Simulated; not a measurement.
# Ta4O10, a composed functional: a self-consistent calculation at fixed positions

Program: an electronic-structure code (development build), plane waves with its own PAW datasets. The cell is strained, with displaced atoms. It was generated, and needn't be a real material.

## Input

Lengths are in Å, energies in eV and positions fractional. Keys for the starting density, mixing and convergence are left out.

```yaml
crystal:
  lattice:
    - [6.40598356, 2.48530967, -0.03863556]
    - [6.37708498, -2.40918693, -0.05128427]
    - [1.39938976, -0.00585185, -5.43564472]
  atoms:
    - { symbol: Ta, position: [0.39276464, 0.88938114, 0.734043] }
    - { symbol: Ta, position: [0.10813497, 0.61239024, 0.7633719] }
    - { symbol: Ta, position: [0.61253373, 0.10502601, 0.26339164] }
    - { symbol: Ta, position: [0.8974766, 0.38330647, 0.2392266] }
    - { symbol: O, position: [0.10379915, 0.89602207, 0.75137959] }
    - { symbol: O, position: [0.89943727, 0.09924051, 0.24906514] }
    - { symbol: O, position: [0.4453544, 0.33376058, 0.01065458] }
    - { symbol: O, position: [0.66035685, 0.56222934, 0.48805476] }
    - { symbol: O, position: [0.56296741, 0.6594021, 0.9894291] }
    - { symbol: O, position: [0.33772638, 0.44115481, 0.50731572] }
    - { symbol: O, position: [0.73374001, 0.86534116, 0.64635068] }
    - { symbol: O, position: [0.13407049, 0.26695073, 0.85460965] }
    - { symbol: O, position: [0.27420194, 0.12999016, 0.35370563] }
    - { symbol: O, position: [0.86739538, 0.72862772, 0.14624168] }
kpoints:
  mp_grid: { grid: [4, 4, 4], shift: [0.5, 0.5, 0.0] }
magnetization:
  spin_polarized: false
scf:
  occupations: { method: cold, width: 0.0462 }
  lower_state_search: "off"
hamiltonian:
  pseudopotentials: { kind: paw }
  xc: { exchange: rpbe, correlation: pbe }
basis:
  ecutwfc: 420
```

## Result

- Free energy: -45483.9353 eV per cell, -3248.8525 eV per atom (its zero depends on the PAW datasets)
- Energy extrapolated to zero smearing: -45483.9353 eV per cell
- Valence electrons: 112
- k-points at the start of the run: 32
- Spin: not polarised

Electrons near each atom are the smooth valence density's integral over a sphere (radii in Å: Ta 1.40, O 0.95). The spheres may overlap, only waves up to 11 Å⁻¹ are summed, and the values aren't ionic charges.

| Atom | Electrons |
|---|---|
| Ta 1 | 12.30 |
| Ta 2 | 12.29 |
| Ta 3 | 12.40 |
| Ta 4 | 12.29 |
| O 5 | 5.83 |
| O 6 | 5.82 |
| O 7 | 5.96 |
| O 8 | 5.94 |
| O 9 | 5.93 |
| O 10 | 5.92 |
| O 11 | 5.82 |
| O 12 | 5.81 |
| O 13 | 5.82 |
| O 14 | 5.82 |

Long-wave Fourier components of the smooth valence density, as its integral over the cell times exp(-iG·r), in electrons:

| h k l | d, Å | Re | Im |
|---|---|---|---|
| 1 1 0 | 6.178 | -11.4 | 0.06 |
| 0 0 1 | 5.426 | -0.22 | -0.21 |
| 1 1 1 | 4.720 | 0.18 | 0.32 |
| 1 0 0 | 4.570 | -0.90 | 0.12 |
| 0 1 0 | 4.530 | -0.46 | 0.27 |
| 1 0 1 | 3.661 | 26.4 | 0.05 |
| 0 1 1 | 3.660 | -26.7 | -0.57 |
| 1 1 -1 | 3.640 | 0.10 | -0.04 |
| 1 0 -1 | 3.350 | -19.4 | 0.31 |
| 0 1 -1 | 3.320 | 20.0 | -0.07 |
| 2 1 0 | 3.171 | 2.50 | -0.01 |
| 1 2 0 | 3.132 | 2.16 | 0.14 |
| 2 2 0 | 3.089 | -26.2 | 0.32 |
| 2 2 1 | 3.040 | 0.04 | -0.16 |

This state isn't known to be the ground state.
